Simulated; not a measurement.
# Hf4Si4Ag4, r2SCAN: a self-consistent calculation at fixed positions

Program: an electronic-structure code (development build), plane waves with its own PAW datasets. The cell is a known structure type with other elements put in, then strained and with its atoms displaced. It was generated, and needn't be a real material.

## Input

Lengths are in Å, energies in eV and positions fractional. Keys for the starting density, mixing and convergence are left out.

```yaml
crystal:
  lattice:
    - [7.041366, -0.17958, 0.034113]
    - [-0.106937, 3.937465, -0.048165]
    - [0.037145, -0.088071, 7.719383]
  atoms:
    - { symbol: Hf, position: [0.995129, 0.281378, 0.67667] }
    - { symbol: Hf, position: [0.508655, 0.718808, 0.198353] }
    - { symbol: Hf, position: [0.539736, 0.270294, 0.83076] }
    - { symbol: Hf, position: [0.957621, 0.661981, 0.332378] }
    - { symbol: Si, position: [0.291128, 0.176135, 0.389575] }
    - { symbol: Si, position: [0.248251, 0.683494, 0.900906] }
    - { symbol: Si, position: [0.754496, 0.200647, 0.127218] }
    - { symbol: Si, position: [0.761335, 0.715416, 0.596967] }
    - { symbol: Ag, position: [0.155885, 0.208948, 0.060405] }
    - { symbol: Ag, position: [0.352566, 0.766206, 0.565861] }
    - { symbol: Ag, position: [0.649869, 0.219018, 0.429693] }
    - { symbol: Ag, position: [0.812158, 0.724255, 0.927654] }
kpoints:
  mp_grid: { grid: [3, 5, 3], shift: [0.5, 0.5, 0.0] }
magnetization:
  spin_polarized: false
scf:
  occupations: { method: fermi_dirac }
  lower_state_search: "off"
hamiltonian:
  pseudopotentials: { kind: paw }
  xc: r2scan
basis:
  ecutwfc: 500
```

## Result

- Free energy: -95905.4105 eV per cell, -7992.1175 eV per atom (its zero depends on the PAW datasets)
- Energy extrapolated to zero smearing: -95905.3105 eV per cell
- Valence electrons: 196
- k-points at the start of the run: 23
- Spin: not polarised

Electrons near each atom are the smooth valence density's integral over a sphere (radii in Å: Hf 1.40, Si 1.40, Ag 1.40). The spheres may overlap, only waves up to 11 Å⁻¹ are summed, and the values aren't ionic charges.

| Atom | Electrons |
|---|---|
| Hf 1 | 23.92 |
| Hf 2 | 23.99 |
| Hf 3 | 23.88 |
| Hf 4 | 23.97 |
| Si 5 | 3.65 |
| Si 6 | 3.54 |
| Si 7 | 3.76 |
| Si 8 | 3.84 |
| Ag 9 | 18.32 |
| Ag 10 | 18.40 |
| Ag 11 | 18.58 |
| Ag 12 | 18.42 |

Long-wave Fourier components of the smooth valence density, as its integral over the cell times exp(-iG·r), in electrons:

| h k l | d, Å | Re | Im |
|---|---|---|---|
| 0 0 1 | 7.718 | -3.37 | -1.07 |
| 1 0 0 | 7.034 | -4.92 | 16.1 |
| 1 0 1 | 5.221 | -5.65 | 3.88 |
| 1 0 -1 | 5.176 | -6.38 | -3.20 |
| 0 1 0 | 3.933 | -15.1 | -2.23 |
| 0 0 2 | 3.859 | -8.20 | 8.15 |
| 0 1 -1 | 3.537 | -37.5 | -5.98 |
| 2 0 0 | 3.517 | 41.5 | -2.15 |
| 1 -1 0 | 3.512 | -7.12 | -1.95 |
| 0 1 1 | 3.471 | 40.0 | -1.11 |
| 1 0 2 | 3.396 | -33.8 | -12.6 |
| 1 0 -2 | 3.371 | 37.7 | -2.01 |
| 1 1 0 | 3.358 | -10.4 | -12.8 |
| 1 -1 1 | 3.227 | 44.8 | -8.34 |

This state isn't known to be the ground state.
